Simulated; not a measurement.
# Mn2C2O6, PBE: a self-consistent calculation at fixed positions

Program: an electronic-structure code (development build), plane waves with its own PAW datasets. The cell is strained, with displaced atoms. It was generated, and needn't be a real material.

## Input

Lengths are in Å, energies in eV and positions fractional. Keys for the starting density, mixing and convergence are left out.

```yaml
crystal:
  lattice:
    - [4.937662, -0.069657, -0.006241]
    - [-2.529156, 4.328795, 0.004453]
    - [-2.495761, 1.467832, 5.259161]
  atoms:
    - { symbol: Mn, position: [0.986306, 0.99339, 0.984288] }
    - { symbol: Mn, position: [0.481542, 0.520945, 0.492142] }
    - { symbol: C, position: [0.232813, 0.762085, 0.747421] }
    - { symbol: C, position: [0.739605, 0.250357, 0.234096] }
    - { symbol: O, position: [0.526004, 0.744694, 0.736361] }
    - { symbol: O, position: [0.25376, 0.020408, 0.74194] }
    - { symbol: O, position: [0.981354, 0.499099, 0.740693] }
    - { symbol: O, position: [0.481788, 0.245454, 0.253724] }
    - { symbol: O, position: [0.746474, 0.966276, 0.243924] }
    - { symbol: O, position: [0.009959, 0.526956, 0.240178] }
kpoints:
  mp_grid: { grid: [5, 4, 4], shift: [0.0, 0.0, 0.0] }
magnetization:
  spin_polarized: false
scf:
  occupations: { method: fermi_dirac }
  lower_state_search: "off"
hamiltonian:
  pseudopotentials: { kind: paw }
  xc: pbe
basis:
  ecutwfc: 420
```

## Result

- Free energy: -11696.7784 eV per cell, -1169.6778 eV per atom (its zero depends on the PAW datasets)
- Energy extrapolated to zero smearing: -11696.5522 eV per cell
- Valence electrons: 74
- k-points at the start of the run: 42
- Spin: not polarised

Electrons near each atom are the smooth valence density's integral over a sphere (radii in Å: Mn 1.40, C 1.06, O 0.95). The spheres may overlap, only waves up to 11 Å⁻¹ are summed, and the values aren't ionic charges.

| Atom | Electrons |
|---|---|
| Mn 1 | 13.99 |
| Mn 2 | 14.09 |
| C 3 | 5.61 |
| C 4 | 5.20 |
| O 5 | 5.67 |
| O 6 | 5.99 |
| O 7 | 5.93 |
| O 8 | 5.85 |
| O 9 | 5.73 |
| O 10 | 5.84 |

Long-wave Fourier components of the smooth valence density, as its integral over the cell times exp(-iG·r), in electrons:

| h k l | d, Å | Re | Im |
|---|---|---|---|
| 0 0 1 | 5.256 | -0.44 | 0.62 |
| 1 -1 -1 | 4.180 | -0.38 | -3.07 |
| 0 1 0 | 4.141 | 0.18 | 3.39 |
| 1 0 0 | 4.082 | -0.06 | 0.21 |
| 1 -1 0 | 3.793 | 10.9 | 1.55 |
| 0 1 1 | 3.771 | 10.6 | 0.05 |
| 1 0 -1 | 3.729 | 11.1 | 0.82 |
| 1 -1 -2 | 2.919 | 29.3 | 0.33 |
| 0 1 -1 | 2.902 | 30.2 | -2.67 |
| 1 0 1 | 2.880 | 30.7 | 4.38 |
| 0 0 2 | 2.628 | -8.51 | 0.25 |
| 1 -1 1 | 2.546 | 0.36 | -1.22 |
| 0 1 2 | 2.542 | 0.35 | 1.88 |
| 1 0 -2 | 2.530 | -0.34 | -1.10 |

This state isn't known to be the ground state.
